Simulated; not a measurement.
# S4TiZr, r2SCAN +U: a self-consistent calculation at fixed positions

Program: an electronic-structure code (development build), plane waves with its own PAW datasets. The cell is a known structure type with other elements put in, then strained and with its atoms displaced. It was generated, and needn't be a real material.

## Input

Lengths are in Å, energies in eV and positions fractional. Keys for the starting density, mixing and convergence are left out.

```yaml
crystal:
  lattice:
    - [5.888802, 0.020091, -0.157767]
    - [0.012084, 3.551331, -0.041128]
    - [-0.160353, -0.069499, 6.030743]
  atoms:
    - { symbol: S, position: [0.239568, 0.982288, 0.337519] }
    - { symbol: S, position: [0.746122, 0.98182, 0.672013] }
    - { symbol: Ti, position: [0.005986, 0.001628, 0.989644], spin: 4.87 }
    - { symbol: S, position: [0.246382, 0.518002, 0.831733] }
    - { symbol: S, position: [0.759316, 0.491323, 0.157161] }
    - { symbol: Zr, position: [0.978927, 0.498665, 0.502102] }
kpoints:
  mp_grid: { grid: [3, 5, 3], shift: [0.0, 0.5, 0.0] }
magnetization:
  spin_polarized: true
scf:
  occupations: { method: fermi_dirac }
  lower_state_search: "off"
hamiltonian:
  pseudopotentials: { kind: paw }
  xc: r2scan
  hubbard:
    projectors: all-electron-ortho-atomic
    sites: [{ species: Ti, l: d, u_eff: 6.64 }]
basis:
  ecutwfc: 500
```

## Result

- Free energy: -10326.5807 eV per cell, -1721.0968 eV per atom (its zero depends on the PAW datasets)
- Valence electrons: 48
- Spin: collinear, with every site's spin moment under 0.01 μB

Electrons near each atom are the smooth valence density's integral over a sphere (radii in Å: S 1.32, Ti 1.40, Zr 1.40). The spheres may overlap, only waves up to 11 Å⁻¹ are summed, and the values aren't ionic charges.

| Atom | Electrons |
|---|---|
| S 1 | 5.42 |
| S 2 | 5.51 |
| Ti 3 | 10.76 |
| S 4 | 5.44 |
| S 5 | 5.46 |
| Zr 6 | 10.19 |

Eigenvalues of the Hubbard occupation matrices (spin up; spin down):

- Ti 3 3d: 0.07 0.09 0.10 0.40 0.47; 0.07 0.09 0.10 0.40 0.47

Long-wave Fourier components of the smooth valence density, as its integral over the cell times exp(-iG·r), in electrons:

| h k l | d, Å | Re | Im |
|---|---|---|---|
| 0 0 1 | 6.023 | 0.69 | 1.07 |
| 1 0 0 | 5.882 | 20.1 | 0.86 |
| 1 0 -1 | 4.325 | 1.03 | -1.20 |
| 1 0 1 | 4.101 | 0.79 | -0.65 |
| 0 1 0 | 3.551 | 0.96 | 0.84 |
| 0 1 -1 | 3.090 | 8.05 | -0.66 |
| 1 1 0 | 3.048 | 1.63 | -1.11 |
| 1 -1 0 | 3.032 | 0.73 | -0.97 |
| 0 1 1 | 3.029 | 7.14 | 0.12 |
| 0 0 2 | 3.012 | 7.69 | 0.76 |
| 2 0 0 | 2.941 | 2.42 | 0.72 |
| 1 1 -1 | 2.773 | 19.8 | 0.44 |
| 1 0 -2 | 2.740 | 3.61 | -0.34 |
| 1 -1 -1 | 2.717 | 18.7 | -0.14 |

This state isn't known to be the ground state.
